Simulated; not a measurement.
# Ge4Fe8O15, a composed functional: a self-consistent calculation at fixed positions

Program: an electronic-structure code (development build), plane waves with its own PAW datasets. The cell is a crystal's, with a point defect. It was generated, and needn't be a real material.

## Input

Lengths are in Å, energies in eV and positions fractional. Keys for the starting density, mixing and convergence are left out.

```yaml
crystal:
  lattice:
    - [-4.095452, 8.601234, 4.178202]
    - [4.241523, 0.048698, 4.226876]
    - [4.179679, 4.287459, 0.110542]
  atoms:
    - { symbol: Ge, position: [0.064255, 0.204442, 0.124588] }
    - { symbol: Ge, position: [0.563034, 0.70927, 0.111767] }
    - { symbol: Ge, position: [0.436892, 0.341895, 0.851676] }
    - { symbol: Ge, position: [0.939873, 0.820336, 0.858806] }
    - { symbol: Fe, position: [0.252282, 0.758133, 0.49036] }
    - { symbol: Fe, position: [0.758764, 0.246703, 0.510981] }
    - { symbol: Fe, position: [0.995234, 0.481814, 0.496175] }
    - { symbol: Fe, position: [0.495052, 0.010344, 0.496453] }
    - { symbol: Fe, position: [0.254783, 0.755023, 0.994216] }
    - { symbol: Fe, position: [0.749848, 0.237008, 0.989506] }
    - { symbol: Fe, position: [0.247456, 0.252484, 0.492963] }
    - { symbol: Fe, position: [0.76155, 0.791068, 0.477343] }
    - { symbol: O, position: [0.121618, 0.343826, 0.244137] }
    - { symbol: O, position: [0.639255, 0.855671, 0.217592] }
    - { symbol: O, position: [0.115149, 0.848006, 0.782881] }
    - { symbol: O, position: [0.613012, 0.385444, 0.765065] }
    - { symbol: O, position: [0.112161, 0.397056, 0.747892] }
    - { symbol: O, position: [0.621029, 0.898064, 0.747719] }
    - { symbol: O, position: [0.383586, 0.608889, 0.757451] }
    - { symbol: O, position: [0.873575, 0.114223, 0.740056] }
    - { symbol: O, position: [0.886168, 0.139952, 0.251033] }
    - { symbol: O, position: [0.379483, 0.114113, 0.759201] }
    - { symbol: O, position: [0.883528, 0.628453, 0.723315] }
    - { symbol: O, position: [0.117618, 0.889678, 0.245625] }
    - { symbol: O, position: [0.622666, 0.37087, 0.278688] }
    - { symbol: O, position: [0.360432, 0.136954, 0.2519] }
    - { symbol: O, position: [0.875263, 0.649598, 0.197139] }
kpoints:
  mp_grid: { grid: [2, 4, 4], shift: [0.5, 0.5, 0.5] }
magnetization:
  spin_polarized: false
scf:
  occupations: { method: gaussian, width: 0.0173 }
  lower_state_search: "off"
hamiltonian:
  pseudopotentials: { kind: paw }
  xc: { exchange: { rpw86: 0.43, pbe: 0.57 }, correlation: pbe }
total_charge: -1
basis:
  ecutwfc: 420
```

## Result

- Free energy: -61680.7944 eV per cell, -2284.4739 eV per atom (its zero depends on the PAW datasets)
- Energy extrapolated to zero smearing: -61680.7912 eV per cell
- Valence electrons: 275
- k-points at the start of the run: 16
- Spin: not polarised

Electrons near each atom are the smooth valence density's integral over a sphere (radii in Å: Ge 1.40, Fe 1.40, O 0.95). The spheres may overlap, only waves up to 11 Å⁻¹ are summed, and the values aren't ionic charges.

| Atom | Electrons |
|---|---|
| Ge 1 | 15.58 |
| Ge 2 | 14.45 |
| Ge 3 | 15.23 |
| Ge 4 | 15.30 |
| Fe 5 | 15.48 |
| Fe 6 | 15.83 |
| Fe 7 | 15.71 |
| Fe 8 | 15.64 |
| Fe 9 | 15.55 |
| Fe 10 | 15.58 |
| Fe 11 | 15.51 |
| Fe 12 | 15.61 |
| O 13 | 5.92 |
| O 14 | 5.83 |
| O 15 | 5.77 |
| O 16 | 5.74 |
| O 17 | 5.70 |
| O 18 | 5.75 |
| O 19 | 5.92 |
| O 20 | 5.79 |
| O 21 | 5.79 |
| O 22 | 5.68 |
| O 23 | 5.66 |
| O 24 | 5.68 |
| O 25 | 5.62 |
| O 26 | 5.69 |
| O 27 | 5.85 |

Long-wave Fourier components of the smooth valence density, as its integral over the cell times exp(-iG·r), in electrons:

| h k l | d, Å | Re | Im |
|---|---|---|---|
| 1 0 0 | 9.658 | 6.92 | 3.97 |
| 0 1 1 | 5.100 | -5.62 | 0.38 |
| 1 0 1 | 5.096 | 0.33 | -5.93 |
| 0 1 0 | 5.045 | 8.63 | -5.45 |
| 1 1 1 | 4.945 | 14.3 | 9.79 |
| 1 -1 0 | 4.870 | -19.8 | 2.65 |
| 2 0 0 | 4.829 | -18.4 | 0.19 |
| 0 0 1 | 4.772 | -20.6 | 6.29 |
| 2 0 1 | 4.281 | -7.30 | -0.73 |
| 1 -1 -1 | 4.172 | 3.48 | 5.81 |
| 1 1 0 | 4.157 | -4.39 | 3.27 |
| 2 1 1 | 3.929 | 0.96 | -3.25 |
| 2 -1 0 | 3.878 | -9.10 | 4.08 |
| 1 0 -1 | 3.760 | -3.59 | 5.38 |

This state isn't known to be the ground state.
